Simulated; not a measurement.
# LaRbF2, PBE: a self-consistent calculation at fixed positions

Program: an electronic-structure code (development build), plane waves with its own PAW datasets. The cell is a known structure type with other elements put in, at an estimated volume. It was generated, and needn't be a real material.

## Input

Lengths are in Å, energies in eV and positions fractional. Keys for the starting density, mixing and convergence are left out.

```yaml
crystal:
  lattice:
    - [3.811585, 0.0, 0.0]
    - [-1.905793, 3.300931, 0.0]
    - [0.0, -2.200617, 6.673761]
  atoms:
    - { symbol: La, position: [0.5, 0.0, 0.5] }
    - { symbol: Rb, position: [0.0, 0.0, 0.0] }
    - { symbol: F, position: [0.22, 0.44, 0.66] }
    - { symbol: F, position: [0.78, 0.56, 0.34] }
kpoints:
  mp_grid: { grid: [6, 6, 3], shift: [0.0, 0.5, 0.0] }
magnetization:
  spin_polarized: false
scf:
  occupations: { method: fermi_dirac }
  lower_state_search: "off"
hamiltonian:
  pseudopotentials: { kind: paw }
  xc: pbe
basis:
  ecutwfc: 420
```

## Result

- Free energy: -11137.4533 eV per cell, -2784.3633 eV per atom (its zero depends on the PAW datasets)
- Energy extrapolated to zero smearing: -11137.3740 eV per cell
- Valence electrons: 34
- k-points at the start of the run: 33
- Spin: not polarised

Electrons near each atom are the smooth valence density's integral over a sphere (radii in Å: La 1.40, Rb 1.40, F 0.96). The spheres may overlap, only waves up to 11 Å⁻¹ are summed, and the values aren't ionic charges.

| Atom | Electrons |
|---|---|
| La 1 | 8.35 |
| Rb 2 | 7.51 |
| F 3 | 6.73 |
| F 4 | 6.73 |

Long-wave Fourier components of the smooth valence density, as its integral over the cell times exp(-iG·r), in electrons:

| h k l | d, Å | Re | Im |
|---|---|---|---|
| 0 0 1 | 6.674 | -8.38 | 0.00 |
| 0 0 2 | 3.337 | 4.50 | 0.00 |
| 0 1 -1 | 3.257 | 2.02 | 0.00 |
| 1 0 0 | 3.257 | 2.03 | 0.00 |
| 1 -1 0 | 3.257 | 2.03 | 0.00 |
| 0 1 0 | 3.135 | -1.64 | 0.00 |
| 1 0 -1 | 3.135 | -1.64 | 0.00 |
| 1 -1 1 | 3.135 | -1.64 | 0.00 |
| 1 0 1 | 2.756 | 14.7 | 0.00 |
| 1 -1 -1 | 2.756 | 14.7 | 0.00 |
| 0 1 -2 | 2.756 | 14.7 | 0.00 |
| 0 1 1 | 2.547 | 8.32 | 0.00 |
| 1 0 -2 | 2.547 | 8.32 | 0.00 |
| 1 -1 2 | 2.547 | 8.32 | 0.00 |

This state isn't known to be the ground state.
